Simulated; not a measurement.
# Te2SrRu2, a composed functional: a self-consistent calculation at fixed positions

Program: an electronic-structure code (development build), plane waves with its own PAW datasets. The cell is a known structure type with other elements put in, at an estimated volume. It was generated, and needn't be a real material.

## Input

Lengths are in Å, energies in eV and positions fractional. Keys for the starting density, mixing and convergence are left out.

```yaml
crystal:
  lattice:
    - [0.0, 4.446952, 0.0]
    - [4.446952, 0.0, 0.0]
    - [2.223476, 2.223476, -6.138956]
  atoms:
    - { symbol: Te, position: [0.375, 0.375, 0.25] }
    - { symbol: Te, position: [0.625, 0.625, 0.75] }
    - { symbol: Sr, position: [0.0, 0.0, 0.0] }
    - { symbol: Ru, position: [0.75, 0.25, 0.5] }
    - { symbol: Ru, position: [0.25, 0.75, 0.5] }
kpoints:
  mp_grid: { grid: [3, 3, 2], shift: [0, 0, 0] }
magnetization:
  spin_polarized: false
scf:
  occupations: { method: cold, width: 0.0189 }
hamiltonian:
  pseudopotentials: { kind: paw }
  xc: { exchange: pbesol, correlation: pbesol, exx: { coeff: 0.169 } }
basis:
  ecutwfc: 420
```

## Result

The hybrid ran on the mesh above. Its free energy and density were then corrected to a 4×4×3 mesh, by adding the change that a PBEsol run showed between the two meshes.

- Free energy: -29001.2250 eV per cell, -5800.2450 eV per atom (its zero depends on the PAW datasets)
- Valence electrons: 74
- k-points at the start of the run: 8
- Spin: not polarised

Electrons near each atom are the smooth valence density's integral over a sphere (radii in Å: Te 1.40, Sr 1.40, Ru 1.40). The spheres may overlap, only waves up to 11 Å⁻¹ are summed, and the values aren't ionic charges.

| Atom | Electrons |
|---|---|
| Te 1 | 14.22 |
| Te 2 | 14.22 |
| Sr 3 | 7.99 |
| Ru 4 | 15.04 |
| Ru 5 | 15.04 |

Long-wave Fourier components of the smooth valence density, as its integral over the cell times exp(-iG·r), in electrons:

| h k l | d, Å | Re | Im |
|---|---|---|---|
| 0 0 1 | 6.139 | -20.4 | 0.00 |
| 0 1 0 | 4.181 | -10.4 | 0.00 |
| 0 1 1 | 4.181 | -10.4 | 0.00 |
| 1 0 0 | 4.181 | -10.4 | 0.00 |
| 1 0 1 | 4.181 | -10.4 | 0.00 |
| 1 1 1 | 3.144 | 4.13 | 0.00 |
| 1 -1 0 | 3.144 | 4.09 | 0.00 |
| 0 0 2 | 3.070 | 5.17 | 0.00 |
| 0 1 2 | 3.011 | 17.8 | 0.00 |
| 0 1 -1 | 3.011 | 17.8 | 0.00 |
| 1 0 2 | 3.011 | 17.8 | 0.00 |
| 1 0 -1 | 3.011 | 17.8 | 0.00 |
| 1 1 0 | 2.799 | 22.3 | 0.00 |
| 1 1 2 | 2.799 | 22.3 | 0.00 |

This state isn't known to be the ground state.
